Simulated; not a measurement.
# Bi4As4S4, r2SCAN: a self-consistent calculation at fixed positions

Program: an electronic-structure code (development build), plane waves with its own PAW datasets. The cell is a known structure type with other elements put in, at an estimated volume. It was generated, and needn't be a real material.

## Input

Lengths are in Å, energies in eV and positions fractional. Keys for the starting density, mixing and convergence are left out.

```yaml
crystal:
  lattice:
    - [7.686532, 0.0, 0.0]
    - [0.0, 9.222022, 0.0]
    - [0.0, 0.0, 3.761495]
  atoms:
    - { symbol: Bi, position: [0.13, 0.127, 0.25] }
    - { symbol: Bi, position: [0.87, 0.873, 0.75] }
    - { symbol: Bi, position: [0.63, 0.373, 0.25] }
    - { symbol: Bi, position: [0.37, 0.627, 0.75] }
    - { symbol: As, position: [0.48, 0.82, 0.25] }
    - { symbol: As, position: [0.52, 0.18, 0.75] }
    - { symbol: As, position: [0.98, 0.68, 0.25] }
    - { symbol: As, position: [0.02, 0.32, 0.75] }
    - { symbol: S, position: [0.825, 0.04, 0.25] }
    - { symbol: S, position: [0.175, 0.96, 0.75] }
    - { symbol: S, position: [0.325, 0.46, 0.25] }
    - { symbol: S, position: [0.675, 0.54, 0.75] }
kpoints:
  mp_grid: { grid: [3, 2, 5], shift: [0.5, 0.0, 0.5] }
magnetization:
  spin_polarized: false
scf:
  occupations: { method: fermi_dirac, width: 0.0177 }
  lower_state_search: "off"
hamiltonian:
  pseudopotentials: { kind: paw }
  xc: r2scan
basis:
  ecutwfc: 500
```

## Result

- Free energy: -72716.1253 eV per cell, -6059.6771 eV per atom (its zero depends on the PAW datasets)
- Energy extrapolated to zero smearing: -72716.1220 eV per cell
- Valence electrons: 144
- k-points at the start of the run: 12
- Spin: not polarised

Electrons near each atom are the smooth valence density's integral over a sphere (radii in Å: Bi 1.40, As 1.40, S 1.32). The spheres may overlap, only waves up to 11 Å⁻¹ are summed, and the values aren't ionic charges.

| Atom | Electrons |
|---|---|
| Bi 1 | 13.03 |
| Bi 2 | 13.03 |
| Bi 3 | 13.03 |
| Bi 4 | 13.03 |
| As 5 | 13.86 |
| As 6 | 13.86 |
| As 7 | 13.86 |
| As 8 | 13.86 |
| S 9 | 5.56 |
| S 10 | 5.56 |
| S 11 | 5.56 |
| S 12 | 5.56 |

Long-wave Fourier components of the smooth valence density, as its integral over the cell times exp(-iG·r), in electrons:

| h k l | d, Å | Re | Im |
|---|---|---|---|
| 1 1 0 | 5.904 | 9.48 | 0.00 |
| 1 -1 0 | 5.904 | 9.48 | 0.00 |
| 0 2 0 | 4.611 | -18.0 | 0.00 |
| 1 2 0 | 3.954 | -18.2 | 0.00 |
| 1 -2 0 | 3.954 | 18.2 | 0.00 |
| 2 0 0 | 3.843 | 33.7 | 0.00 |
| 2 1 0 | 3.547 | -33.6 | 0.00 |
| 2 -1 0 | 3.547 | 33.6 | 0.00 |
| 0 1 1 | 3.483 | 10.5 | 0.00 |
| 0 1 -1 | 3.483 | -10.5 | 0.00 |
| 1 1 1 | 3.172 | -9.12 | 0.00 |
| 1 1 -1 | 3.172 | 9.12 | 0.00 |
| 1 -1 1 | 3.172 | -9.12 | 0.00 |
| 1 -1 -1 | 3.172 | 9.12 | 0.00 |

This state isn't known to be the ground state.
